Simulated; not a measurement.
# Bi2O3Br2Sr2, r2SCAN: a self-consistent calculation at fixed positions

Program: an electronic-structure code (development build), plane waves with its own PAW datasets. The cell is a crystal's, with a point defect. It was generated, and needn't be a real material.

## Input

Lengths are in Å, energies in eV and positions fractional. Keys for the starting density, mixing and convergence are left out.

```yaml
crystal:
  lattice:
    - [5.886834, 0.23153, 0.118574]
    - [2.686007, -6.142028, 0.265879]
    - [-0.116074, 0.181904, -5.656735]
  atoms:
    - { symbol: Bi, position: [0.106835, 0.796697, 0.76652] }
    - { symbol: Bi, position: [0.963604, 0.121201, 0.206247] }
    - { symbol: O, position: [0.239701, 0.004131, 0.983516] }
    - { symbol: O, position: [0.744998, 0.009246, 0.006746] }
    - { symbol: O, position: [0.269935, 0.011209, 0.480155] }
    - { symbol: Br, position: [0.714849, 0.519887, 0.737923] }
    - { symbol: Br, position: [0.26795, 0.467999, 0.264375] }
    - { symbol: Sr, position: [0.398589, 0.218062, 0.772989] }
    - { symbol: Sr, position: [0.58418, 0.783349, 0.287564] }
kpoints:
  mp_grid: { grid: [4, 3, 3], shift: [0.0, 0.5, 0.0] }
magnetization:
  spin_polarized: false
scf:
  occupations: { method: fermi_dirac }
  lower_state_search: "off"
hamiltonian:
  pseudopotentials: { kind: paw }
  xc: r2scan
basis:
  ecutwfc: 500
```

## Result

- Free energy: -39230.8001 eV per cell, -4358.9778 eV per atom (its zero depends on the PAW datasets)
- Energy extrapolated to zero smearing: -39230.7960 eV per cell
- Valence electrons: 82
- k-points at the start of the run: 19
- Spin: not polarised

Electrons near each atom are the smooth valence density's integral over a sphere (radii in Å: Bi 1.40, O 0.95, Br 1.40, Sr 1.40). The spheres may overlap, only waves up to 11 Å⁻¹ are summed, and the values aren't ionic charges.

| Atom | Electrons |
|---|---|
| Bi 1 | 12.74 |
| Bi 2 | 13.09 |
| O 3 | 5.81 |
| O 4 | 5.72 |
| O 5 | 5.70 |
| Br 6 | 6.12 |
| Br 7 | 6.13 |
| Sr 8 | 8.10 |
| Sr 9 | 8.12 |

Long-wave Fourier components of the smooth valence density, as its integral over the cell times exp(-iG·r), in electrons:

| h k l | d, Å | Re | Im |
|---|---|---|---|
| 0 1 0 | 6.232 | 21.7 | 2.01 |
| 0 0 1 | 5.644 | 8.37 | 0.22 |
| 1 0 0 | 5.486 | 6.11 | -11.0 |
| 1 1 0 | 5.148 | 8.54 | -5.17 |
| 0 1 -1 | 4.332 | 14.3 | 1.35 |
| 0 1 1 | 4.049 | 1.86 | -7.73 |
| 1 0 -1 | 3.958 | -1.93 | 5.58 |
| 1 1 -1 | 3.937 | 15.1 | 5.58 |
| 1 0 1 | 3.910 | 11.2 | 2.39 |
| 1 1 1 | 3.682 | -5.53 | 6.12 |
| 1 -1 0 | 3.531 | 7.81 | -5.42 |
| 1 2 0 | 3.266 | 5.24 | -4.35 |
| 0 2 0 | 3.116 | 4.38 | -4.58 |
| 1 -1 1 | 3.035 | 28.7 | -2.21 |

This state isn't known to be the ground state.
